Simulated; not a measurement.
# AgHg2TiCo4C2, PBE: a self-consistent calculation at fixed positions

Program: an electronic-structure code (development build), plane waves with its own PAW datasets. The cell is a stack of two films. It was generated, and needn't be a real material.

## Input

Lengths are in Å, energies in eV and positions fractional. Keys for the starting density, mixing and convergence are left out.

```yaml
crystal:
  lattice:
    - [5.481154, 0.159824, 0.172403]
    - [-0.124345, -4.435593, -0.218567]
    - [0.181732, 0.296131, 6.082634]
  atoms:
    - { symbol: Ag, position: [0.129223, 0.69826, 0.367088] }
    - { symbol: Hg, position: [0.948877, 0.209421, 0.140732] }
    - { symbol: Hg, position: [0.674416, 0.690358, 0.385418] }
    - { symbol: Ti, position: [0.429564, 0.146806, 0.121961] }
    - { symbol: Co, position: [0.754632, 0.037505, 0.863309] }
    - { symbol: Co, position: [0.269674, 0.809289, 0.842048] }
    - { symbol: Co, position: [0.399516, 0.334607, 0.642628] }
    - { symbol: Co, position: [0.868331, 0.500602, 0.696083] }
    - { symbol: C, position: [0.59273, 0.696318, 0.751996] }
    - { symbol: C, position: [0.132735, 0.157094, 0.735169] }
kpoints:
  mp_grid: { grid: [4, 4, 3], shift: [0.0, 0.0, 0.0] }
magnetization:
  spin_polarized: false
scf:
  occupations: { method: fermi_dirac, width: 0.1228 }
  lower_state_search: "off"
hamiltonian:
  pseudopotentials: { kind: paw }
  xc: pbe
basis:
  ecutwfc: 420
```

## Result

- Free energy: -58715.6092 eV per cell, -5871.5609 eV per atom (its zero depends on the PAW datasets)
- Energy extrapolated to zero smearing: -58715.3739 eV per cell
- Valence electrons: 147
- k-points at the start of the run: 26
- Spin: not polarised

Electrons near each atom are the smooth valence density's integral over a sphere (radii in Å: Ag 1.40, Hg 1.40, Ti 1.40, Co 1.39, C 1.06). The spheres may overlap, only waves up to 11 Å⁻¹ are summed, and the values aren't ionic charges.

| Atom | Electrons |
|---|---|
| Ag 1 | 18.22 |
| Hg 2 | 19.02 |
| Hg 3 | 18.86 |
| Ti 4 | 10.89 |
| Co 5 | 17.66 |
| Co 6 | 17.09 |
| Co 7 | 17.27 |
| Co 8 | 17.16 |
| C 9 | 4.09 |
| C 10 | 3.81 |

Long-wave Fourier components of the smooth valence density, as its integral over the cell times exp(-iG·r), in electrons:

| h k l | d, Å | Re | Im |
|---|---|---|---|
| 0 0 1 | 6.053 | -2.47 | 13.9 |
| 1 0 0 | 5.468 | 6.77 | 6.02 |
| 0 1 0 | 4.415 | -2.97 | 4.80 |
| 1 0 1 | 4.178 | 5.02 | -9.35 |
| 1 0 -1 | 3.947 | 4.45 | 11.3 |
| 0 1 -1 | 3.740 | 29.4 | -17.5 |
| 1 -1 0 | 3.527 | -9.22 | -1.86 |
| 0 1 1 | 3.416 | 36.2 | -22.0 |
| 1 1 0 | 3.350 | 1.26 | -1.00 |
| 1 -1 1 | 3.209 | -10.8 | 13.5 |
| 0 0 2 | 3.026 | -25.9 | 8.96 |
| 1 1 -1 | 2.978 | 18.2 | -6.37 |
| 1 -1 -1 | 2.908 | -21.7 | 22.6 |
| 1 1 1 | 2.886 | 8.95 | -2.69 |

This state isn't known to be the ground state.
